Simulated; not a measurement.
# CuOYb3, PBE: a self-consistent calculation at fixed positions

Program: an electronic-structure code (development build), plane waves with its own PAW datasets. The cell is a known structure type with other elements put in, then strained and with its atoms displaced. It was generated, and needn't be a real material.

## Input

Lengths are in Å, energies in eV and positions fractional. Keys for the starting density, mixing and convergence are left out.

```yaml
crystal:
  lattice:
    - [4.608818, -0.019128, -0.029579]
    - [-0.019128, 4.552285, -0.018797]
    - [-0.029579, -0.018797, 4.533384]
  atoms:
    - { symbol: Cu, position: [0.036216, 0.006991, 0.048224] }
    - { symbol: O, position: [0.503966, 0.480217, 0.480918] }
    - { symbol: Yb, position: [0.007864, 0.509155, 0.484577] }
    - { symbol: Yb, position: [0.532968, 0.978426, 0.510926] }
    - { symbol: Yb, position: [0.504163, 0.494524, 0.976259] }
kpoints:
  mp_grid: { grid: [4, 4, 4], shift: [0.0, 0.5, 0.5] }
magnetization:
  spin_polarized: false
scf:
  occupations: { method: gaussian, width: 0.0363 }
  lower_state_search: "off"
hamiltonian:
  pseudopotentials: { kind: paw }
  xc: pbe
basis:
  ecutwfc: 420
```

## Result

- Free energy: -48580.2122 eV per cell, -9716.0424 eV per atom (its zero depends on the PAW datasets)
- Energy extrapolated to zero smearing: -48580.2114 eV per cell
- Valence electrons: 97
- k-points at the start of the run: 32
- Spin: not polarised

Electrons near each atom are the smooth valence density's integral over a sphere (radii in Å: Cu 1.40, O 0.95, Yb 1.40). The spheres may overlap, only waves up to 11 Å⁻¹ are summed, and the values aren't ionic charges.

| Atom | Electrons |
|---|---|
| Cu 1 | 18.34 |
| O 2 | 5.79 |
| Yb 3 | 22.23 |
| Yb 4 | 22.26 |
| Yb 5 | 22.28 |

Long-wave Fourier components of the smooth valence density, as its integral over the cell times exp(-iG·r), in electrons:

| h k l | d, Å | Re | Im |
|---|---|---|---|
| 1 0 0 | 4.608 | -8.38 | -0.04 |
| 0 1 0 | 4.552 | -8.38 | 1.76 |
| 0 0 1 | 4.533 | -9.06 | -3.27 |
| 1 0 -1 | 3.253 | 2.73 | 3.62 |
| 1 -1 0 | 3.252 | 3.21 | 1.15 |
| 0 1 -1 | 3.225 | 2.32 | -0.26 |
| 1 1 0 | 3.225 | 2.12 | -0.39 |
| 1 0 1 | 3.211 | -0.03 | -14.7 |
| 0 1 1 | 3.199 | 1.84 | -7.58 |
| 1 1 -1 | 2.647 | 54.5 | -4.73 |
| 1 -1 -1 | 2.647 | 54.1 | -5.89 |
| 1 -1 1 | 2.639 | 51.9 | -9.37 |
| 1 1 1 | 2.609 | 52.1 | -8.13 |
| 2 0 0 | 2.304 | 54.7 | -13.3 |

This state isn't known to be the ground state.
